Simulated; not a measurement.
# Ag4Te4, a composed functional: a self-consistent calculation at fixed positions

Program: an electronic-structure code (development build), plane waves with its own PAW datasets. The cell is a known structure type with other elements put in, then strained and with its atoms displaced. It was generated, and needn't be a real material.

## Input

Lengths are in Å, energies in eV and positions fractional. Keys for the starting density, mixing and convergence are left out.

```yaml
crystal:
  lattice:
    - [-3.663684, 3.634433, 4.830063]
    - [3.64403, -3.631104, 4.812823]
    - [3.65551, 3.62293, -4.827566]
  atoms:
    - { symbol: Ag, position: [0.983813, 0.007672, 0.014076] }
    - { symbol: Ag, position: [0.008595, 0.514442, 0.014767] }
    - { symbol: Ag, position: [0.504473, 0.003702, 0.512545] }
    - { symbol: Ag, position: [0.003087, 0.024914, 0.52458] }
    - { symbol: Te, position: [0.439576, 0.17509, 0.278655] }
    - { symbol: Te, position: [0.183717, 0.433438, 0.743608] }
    - { symbol: Te, position: [0.578949, 0.809999, 0.773263] }
    - { symbol: Te, position: [0.819097, 0.604457, 0.275729] }
kpoints:
  mp_grid: { grid: [3, 3, 4], shift: [0.5, 0.0, 0.5] }
magnetization:
  spin_polarized: false
scf:
  occupations: { method: fermi_dirac }
  lower_state_search: "off"
hamiltonian:
  pseudopotentials: { kind: paw }
  xc: { exchange: slater, correlation: lyp }
basis:
  ecutwfc: 420
```

## Result

- Free energy: -56657.5877 eV per cell, -7082.1985 eV per atom (its zero depends on the PAW datasets)
- Energy extrapolated to zero smearing: -56657.4777 eV per cell
- Valence electrons: 140
- k-points at the start of the run: 18
- Spin: not polarised

Electrons near each atom are the smooth valence density's integral over a sphere (radii in Å: Ag 1.40, Te 1.40). The spheres may overlap, only waves up to 11 Å⁻¹ are summed, and the values aren't ionic charges.

| Atom | Electrons |
|---|---|
| Ag 1 | 18.13 |
| Ag 2 | 17.99 |
| Ag 3 | 18.15 |
| Ag 4 | 18.22 |
| Te 5 | 14.11 |
| Te 6 | 14.09 |
| Te 7 | 14.10 |
| Te 8 | 14.06 |

Long-wave Fourier components of the smooth valence density, as the integral over the cell of the density times exp(-iG·r), in electrons:

| h k l | d, Å | Re | Im |
|---|---|---|---|
| 1 0 -1 | 5.831 | 19.7 | 2.33 |
| 0 1 0 | 5.809 | 21.5 | 0.98 |
| 1 0 0 | 5.801 | 20.2 | 2.28 |
| 0 1 -1 | 5.797 | -21.1 | 5.50 |
| 1 -1 0 | 5.152 | 2.90 | 4.39 |
| 0 0 1 | 5.141 | -2.92 | 1.06 |
| 1 1 -1 | 4.821 | 0.32 | 0.35 |
| 1 -1 -1 | 3.650 | 42.8 | 3.34 |
| 1 -1 1 | 3.629 | -42.5 | 5.39 |
| 2 0 -1 | 3.526 | -31.4 | 0.51 |
| 1 1 -2 | 3.521 | 29.9 | 8.04 |
| 0 2 -1 | 3.515 | 32.8 | 1.46 |
| 1 1 0 | 3.513 | -33.2 | 3.47 |
| 2 -1 -1 | 3.095 | -39.1 | -0.07 |

This state isn't known to be the ground state.
